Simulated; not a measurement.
# SSnB2Cl6, a composed functional: a self-consistent calculation at fixed positions

Program: an electronic-structure code (development build), plane waves with its own PAW datasets. The cell is a crystal's, with a point defect. It was generated, and needn't be a real material.

## Input

Lengths are in Å, energies in eV and positions fractional. Keys for the starting density, mixing and convergence are left out.

```yaml
crystal:
  lattice:
    - [6.368299, 0.041999, 0.027175]
    - [-3.147777, 5.492739, -0.036089]
    - [0.004893, -3.703684, 6.788779]
  atoms:
    - { symbol: S, position: [0.015922, 0.999712, 0.007953] }
    - { symbol: Sn, position: [0.466551, 0.004199, 0.538033] }
    - { symbol: B, position: [0.242629, 0.511353, 0.728757] }
    - { symbol: B, position: [0.710889, 0.480756, 0.255755] }
    - { symbol: Cl, position: [0.551442, 0.500641, 0.754787] }
    - { symbol: Cl, position: [0.268239, 0.806267, 0.718512] }
    - { symbol: Cl, position: [0.951406, 0.185623, 0.752876] }
    - { symbol: Cl, position: [0.490093, 0.559041, 0.287305] }
    - { symbol: Cl, position: [0.751549, 0.219567, 0.257077] }
    - { symbol: Cl, position: [0.062933, 0.83182, 0.258321] }
kpoints:
  mp_grid: { grid: [2, 2, 2], shift: [0, 0, 0] }
magnetization:
  spin_polarized: false
scf:
  occupations: { method: cold, width: 0.063 }
hamiltonian:
  pseudopotentials: { kind: paw }
  xc:
    exchange: pbe
    correlation: pbe
    exx: [{ coeff: 0.276, omega: 0.811 }, { coeff: 0.077 }]
total_charge: -1
basis:
  ecutwfc: 420
```

## Result

The hybrid ran on the mesh above. Its free energy and density were then corrected to a 4×4×3 mesh, by adding the change that a PBE run showed between the two meshes.

- Free energy: -13714.8073 eV per cell, -1371.4807 eV per atom (its zero depends on the PAW datasets)
- Valence electrons: 69
- k-points at the start of the run: 8
- Spin: not polarised

Electrons near each atom are the smooth valence density's integral over a sphere (radii in Å: S 1.32, Sn 1.40, B 1.15, Cl 1.28). The spheres may overlap, only waves up to 11 Å⁻¹ are summed, and the values aren't ionic charges.

| Atom | Electrons |
|---|---|
| S 1 | 5.18 |
| Sn 2 | 12.33 |
| B 3 | 2.71 |
| B 4 | 3.08 |
| Cl 5 | 6.25 |
| Cl 6 | 6.49 |
| Cl 7 | 6.18 |
| Cl 8 | 6.45 |
| Cl 9 | 6.32 |
| Cl 10 | 6.18 |

Long-wave Fourier components of the smooth valence density, as its integral over the cell times exp(-iG·r), in electrons:

| h k l | d, Å | Re | Im |
|---|---|---|---|
| 0 0 1 | 6.773 | -9.82 | 2.63 |
| 1 0 0 | 5.355 | -7.51 | -1.92 |
| 0 1 -1 | 5.332 | -6.35 | -3.40 |
| 1 -1 0 | 5.278 | -5.43 | -2.72 |
| 1 0 -1 | 4.861 | 6.59 | 5.50 |
| 1 -1 1 | 4.849 | 7.07 | -0.94 |
| 0 1 0 | 4.829 | 8.65 | 0.99 |
| 1 0 1 | 3.752 | 21.3 | 0.34 |
| 0 1 -2 | 3.751 | 16.5 | 5.90 |
| 1 -1 -1 | 3.705 | 19.2 | 3.97 |
| 0 0 2 | 3.387 | -14.7 | -3.28 |
| 1 -1 2 | 3.283 | -6.12 | 4.42 |
| 1 0 -2 | 3.273 | -0.99 | -5.24 |
| 0 1 1 | 3.259 | -4.14 | 0.88 |

This state isn't known to be the ground state.
